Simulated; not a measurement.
# CsCd4As3, LDA: a self-consistent calculation at fixed positions

Program: an electronic-structure code (development build), plane waves with its own PAW datasets. The cell is strained, with displaced atoms. It was generated, and needn't be a real material.

## Input

Lengths are in Å, energies in eV and positions fractional. Keys for the starting density, mixing and convergence are left out.

```yaml
crystal:
  lattice:
    - [4.49685, 0.037371, 0.08941]
    - [0.037371, 4.557952, 0.008926]
    - [0.214374, 0.021402, 11.108812]
  atoms:
    - { symbol: Cs, position: [0.00353, 0.006136, 0.49195] }
    - { symbol: Cd, position: [0.005988, 0.488557, 0.163425] }
    - { symbol: Cd, position: [0.48658, 0.005341, 0.163499] }
    - { symbol: Cd, position: [0.047485, 0.488226, 0.844766] }
    - { symbol: Cd, position: [0.501455, 0.005552, 0.846412] }
    - { symbol: As, position: [0.492017, 0.509745, 0.303493] }
    - { symbol: As, position: [0.477649, 0.513008, 0.706075] }
    - { symbol: As, position: [0.012808, 0.986141, 0.006308] }
kpoints:
  mp_grid: { grid: [4, 4, 2], shift: [0.0, 0.0, 0.0] }
magnetization:
  spin_polarized: false
scf:
  occupations: { method: fermi_dirac }
  lower_state_search: "off"
hamiltonian:
  pseudopotentials: { kind: paw }
  xc: lda
basis:
  ecutwfc: 420
```

## Result

- Free energy: -52298.5686 eV per cell, -6537.3211 eV per atom (its zero depends on the PAW datasets)
- Energy extrapolated to zero smearing: -52298.5515 eV per cell
- Valence electrons: 134
- k-points at the start of the run: 20
- Spin: not polarised

Electrons near each atom are the smooth valence density's integral over a sphere (radii in Å: Cs 1.40, Cd 1.40, As 1.40). The spheres may overlap, only waves up to 11 Å⁻¹ are summed, and the values aren't ionic charges.

| Atom | Electrons |
|---|---|
| Cs 1 | 6.66 |
| Cd 2 | 18.73 |
| Cd 3 | 18.72 |
| Cd 4 | 18.79 |
| Cd 5 | 18.72 |
| As 6 | 13.98 |
| As 7 | 14.03 |
| As 8 | 14.03 |

Long-wave Fourier components of the smooth valence density, as its integral over the cell times exp(-iG·r), in electrons:

| h k l | d, Å | Re | Im |
|---|---|---|---|
| 0 0 1 | 11.102 | 39.4 | -1.91 |
| 0 0 2 | 5.551 | -31.2 | 2.53 |
| 0 1 0 | 4.558 | -7.15 | -0.88 |
| 1 0 0 | 4.494 | -7.82 | -10.2 |
| 1 0 1 | 4.223 | 17.0 | -5.15 |
| 0 1 1 | 4.221 | 14.3 | -2.15 |
| 0 1 -1 | 4.211 | 14.8 | -0.11 |
| 1 0 -1 | 4.110 | 10.7 | -2.37 |
| 0 0 3 | 3.701 | -34.6 | 1.48 |
| 1 0 2 | 3.562 | 35.0 | 0.80 |
| 0 1 2 | 3.528 | 33.6 | -0.64 |
| 0 1 -2 | 3.517 | 33.0 | 2.27 |
| 1 0 -2 | 3.428 | 30.5 | 5.51 |
| 1 1 0 | 3.226 | -20.8 | 2.92 |

This state isn't known to be the ground state.
